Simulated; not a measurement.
# Ge2As6, RPBE: a self-consistent calculation at fixed positions

Program: an electronic-structure code (development build), plane waves with its own PAW datasets. The cell is a known structure type with other elements put in, at an estimated volume, with no exact symmetry. It was generated, and needn't be a real material.

## Input

Lengths are in Å, energies in eV and positions fractional. Keys for the starting density, mixing and convergence are left out.

```yaml
crystal:
  lattice:
    - [3.78379437, 2.12953658, 3.557406]
    - [-3.62495617, 2.17305317, 3.3615349]
    - [0.11710487, -4.39018639, 3.51331797]
  atoms:
    - { symbol: Ge, position: [0.248979, 0.277994, 0.240858] }
    - { symbol: Ge, position: [0.70907, 0.667893, 0.701182] }
    - { symbol: As, position: [0.815983, 0.254457, 0.812116] }
    - { symbol: As, position: [0.83135, 0.853294, 0.262532] }
    - { symbol: As, position: [0.251296, 0.781788, 0.776763] }
    - { symbol: As, position: [0.246424, 0.74027, 0.226271] }
    - { symbol: As, position: [0.773644, 0.188321, 0.187712] }
    - { symbol: As, position: [0.177691, 0.265086, 0.74851] }
kpoints:
  mp_grid: { grid: [3, 4, 3], shift: [0.0, 0.5, 0.5] }
magnetization:
  spin_polarized: false
scf:
  occupations: { method: fermi_dirac }
  lower_state_search: "off"
hamiltonian:
  pseudopotentials: { kind: paw }
  xc: rpbe
basis:
  ecutwfc: 420
```

## Result

- Free energy: -37765.5554 eV per cell, -4720.6944 eV per atom (its zero depends on the PAW datasets)
- Energy extrapolated to zero smearing: -37765.5183 eV per cell
- Valence electrons: 118
- k-points at the start of the run: 18
- Spin: not polarised

Electrons near each atom are the smooth valence density's integral over a sphere (radii in Å: Ge 1.40, As 1.40). The spheres may overlap, only waves up to 11 Å⁻¹ are summed, and the values aren't ionic charges.

| Atom | Electrons |
|---|---|
| Ge 1 | 12.72 |
| Ge 2 | 12.85 |
| As 3 | 14.93 |
| As 4 | 15.10 |
| As 5 | 13.99 |
| As 6 | 14.14 |
| As 7 | 15.32 |
| As 8 | 14.43 |

Long-wave Fourier components of the smooth valence density, as its integral over the cell times exp(-iG·r), in electrons:

| h k l | d, Å | Re | Im |
|---|---|---|---|
| 0 0 1 | 5.580 | 9.97 | -0.58 |
| 1 0 0 | 5.555 | 16.5 | -1.94 |
| 0 1 0 | 5.369 | 4.83 | -3.27 |
| 1 0 1 | 4.170 | 3.21 | -0.64 |
| 1 1 0 | 4.043 | 10.7 | -2.88 |
| 0 1 1 | 3.971 | 4.79 | -21.8 |
| 0 1 -1 | 3.775 | 0.84 | 3.66 |
| 1 0 -1 | 3.739 | 2.54 | 1.12 |
| 1 -1 0 | 3.700 | -0.88 | 15.0 |
| 1 1 1 | 3.473 | 45.5 | -3.22 |
| 1 -1 1 | 3.139 | -9.68 | 1.51 |
| 1 1 -1 | 3.106 | -17.9 | 3.89 |
| 1 -1 -1 | 3.032 | -16.9 | 6.22 |
| 0 0 2 | 2.790 | -67.6 | -4.75 |

This state isn't known to be the ground state.
